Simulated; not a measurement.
# Cl4F12, BLYP: a self-consistent calculation at fixed positions

Program: an electronic-structure code (development build), plane waves with its own PAW datasets. The cell is strained, with displaced atoms. It was generated, and needn't be a real material.

## Input

Lengths are in Å, energies in eV and positions fractional. Keys for the starting density, mixing and convergence are left out.

```yaml
crystal:
  lattice:
    - [8.852444, 0.111336, -0.005891]
    - [0.076875, 6.153318, 0.032184]
    - [-0.003019, 0.023887, 4.545476]
  atoms:
    - { symbol: Cl, position: [0.135017, 0.2251, 0.358875] }
    - { symbol: Cl, position: [0.340527, 0.759576, 0.856413] }
    - { symbol: Cl, position: [0.664027, 0.237045, 0.109719] }
    - { symbol: Cl, position: [0.847085, 0.721368, 0.586446] }
    - { symbol: F, position: [0.033416, 0.217528, 0.120694] }
    - { symbol: F, position: [0.449789, 0.775821, 0.632124] }
    - { symbol: F, position: [0.557981, 0.265281, 0.335252] }
    - { symbol: F, position: [0.943311, 0.744589, 0.947529] }
    - { symbol: F, position: [0.167523, 0.548196, 0.348686] }
    - { symbol: F, position: [0.342617, 0.475855, 0.833916] }
    - { symbol: F, position: [0.655548, 0.996595, 0.164146] }
    - { symbol: F, position: [0.839943, 0.999799, 0.698694] }
    - { symbol: F, position: [0.842834, 0.476158, 0.60615] }
    - { symbol: F, position: [0.663096, 0.56117, 0.129073] }
    - { symbol: F, position: [0.361699, 0.08056, 0.866033] }
    - { symbol: F, position: [0.170308, 0.945066, 0.34237] }
kpoints:
  mp_grid: { grid: [2, 3, 4], shift: [0.5, 0.0, 0.5] }
magnetization:
  spin_polarized: false
scf:
  occupations: { method: fermi_dirac }
  lower_state_search: "off"
hamiltonian:
  pseudopotentials: { kind: paw }
  xc: blyp
basis:
  ecutwfc: 420
```

## Result

- Free energy: -14037.0312 eV per cell, -877.3144 eV per atom (its zero depends on the PAW datasets)
- Energy extrapolated to zero smearing: -14037.0294 eV per cell
- Valence electrons: 112
- k-points at the start of the run: 12
- Spin: not polarised

Electrons near each atom are the smooth valence density's integral over a sphere (radii in Å: Cl 1.28, F 0.96). The spheres may overlap, only waves up to 11 Å⁻¹ are summed, and the values aren't ionic charges.

| Atom | Electrons |
|---|---|
| Cl 1 | 7.67 |
| Cl 2 | 7.66 |
| Cl 3 | 8.58 |
| Cl 4 | 7.15 |
| F 5 | 6.97 |
| F 6 | 6.97 |
| F 7 | 7.02 |
| F 8 | 6.56 |
| F 9 | 6.57 |
| F 10 | 6.64 |
| F 11 | 6.89 |
| F 12 | 6.68 |
| F 13 | 6.85 |
| F 14 | 6.62 |
| F 15 | 6.60 |
| F 16 | 6.65 |

Long-wave Fourier components of the smooth valence density, as its integral over the cell times exp(-iG·r), in electrons:

| h k l | d, Å | Re | Im |
|---|---|---|---|
| 1 0 0 | 8.850 | -0.12 | 1.83 |
| 0 1 0 | 6.152 | 1.81 | 1.90 |
| 1 1 0 | 5.112 | -0.15 | 1.36 |
| 1 -1 0 | 4.993 | -0.80 | -2.82 |
| 0 0 1 | 4.545 | 3.60 | -3.84 |
| 2 0 0 | 4.425 | -7.04 | 2.23 |
| 1 0 -1 | 4.046 | -7.96 | 5.12 |
| 1 0 1 | 4.041 | -4.54 | -1.42 |
| 0 1 1 | 3.674 | -13.8 | -3.69 |
| 0 1 -1 | 3.637 | 20.8 | -2.59 |
| 2 1 0 | 3.636 | -15.4 | -4.22 |
| 2 -1 0 | 3.550 | 20.2 | 1.55 |
| 1 1 1 | 3.410 | 0.23 | 1.25 |
| 1 1 -1 | 3.384 | 0.71 | 6.35 |

This state isn't known to be the ground state.
